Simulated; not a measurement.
# Mg3Gd3Co3, r2SCAN: a self-consistent calculation at fixed positions

Program: an electronic-structure code (development build), plane waves with its own PAW datasets. The cell is a known structure type with other elements put in, then strained and with its atoms displaced. It was generated, and needn't be a real material.

## Input

Lengths are in Å, energies in eV and positions fractional. Keys for the starting density, mixing and convergence are left out.

```yaml
crystal:
  lattice:
    - [7.095377, -0.002648, 0.003598]
    - [-3.549982, 6.148184, -0.00088]
    - [0.001994, 0.000588, 3.919392]
  atoms:
    - { symbol: Mg, position: [0.758921, 0.00278, 0.51084] }
    - { symbol: Mg, position: [0.244875, 0.247383, 0.501748] }
    - { symbol: Mg, position: [0.008929, 0.762209, 0.494098] }
    - { symbol: Gd, position: [0.405555, 0.001196, 0.000386] }
    - { symbol: Gd, position: [0.594301, 0.5961, 0.99593] }
    - { symbol: Gd, position: [0.99934, 0.414807, 0.997128] }
    - { symbol: Co, position: [0.998256, 0.005, 0.998919] }
    - { symbol: Co, position: [0.330721, 0.663019, 0.49217] }
    - { symbol: Co, position: [0.660653, 0.339724, 0.486709] }
kpoints:
  mp_grid: { grid: [3, 3, 5], shift: [0.5, 0.0, 0.5] }
magnetization:
  spin_polarized: false
scf:
  occupations: { method: fermi_dirac }
  lower_state_search: standard
hamiltonian:
  pseudopotentials: { kind: paw }
  xc: r2scan
basis:
  ecutwfc: 500
```

## Result

- Free energy: -49187.1188 eV per cell, -5465.2354 eV per atom (its zero depends on the PAW datasets)
- Energy extrapolated to zero smearing: -49186.8435 eV per cell
- Valence electrons: 135
- k-points at the start of the run: 23
- Spin: not polarised

Electrons near each atom are the smooth valence density's integral over a sphere (radii in Å: Mg 1.40, Gd 1.40, Co 1.39). The spheres may overlap, only waves up to 11 Å⁻¹ are summed, and the values aren't ionic charges.

| Atom | Electrons |
|---|---|
| Mg 1 | 9.20 |
| Mg 2 | 9.23 |
| Mg 3 | 9.22 |
| Gd 4 | 15.93 |
| Gd 5 | 15.94 |
| Gd 6 | 15.93 |
| Co 7 | 16.72 |
| Co 8 | 16.62 |
| Co 9 | 16.61 |

Long-wave Fourier components of the smooth valence density, as its integral over the cell times exp(-iG·r), in electrons:

| h k l | d, Å | Re | Im |
|---|---|---|---|
| 1 -1 0 | 6.147 | 0.10 | -0.45 |
| 0 1 0 | 6.147 | -1.57 | 0.24 |
| 1 0 0 | 6.143 | -0.66 | -0.73 |
| 0 0 1 | 3.919 | 0.27 | -0.93 |
| 1 -2 0 | 3.550 | 19.7 | -7.43 |
| 2 -1 0 | 3.548 | 17.5 | 11.6 |
| 1 1 0 | 3.547 | 19.2 | -8.81 |
| 1 -1 1 | 3.306 | 8.53 | 1.47 |
| 1 0 1 | 3.306 | 11.0 | 1.77 |
| 0 1 1 | 3.305 | 11.3 | 1.24 |
| 0 1 -1 | 3.304 | 11.5 | -0.91 |
| 1 -1 -1 | 3.304 | 11.2 | -0.79 |
| 1 0 -1 | 3.303 | 11.5 | 0.28 |
| 2 -2 0 | 3.074 | 10.8 | 1.40 |

This state isn't known to be the ground state.
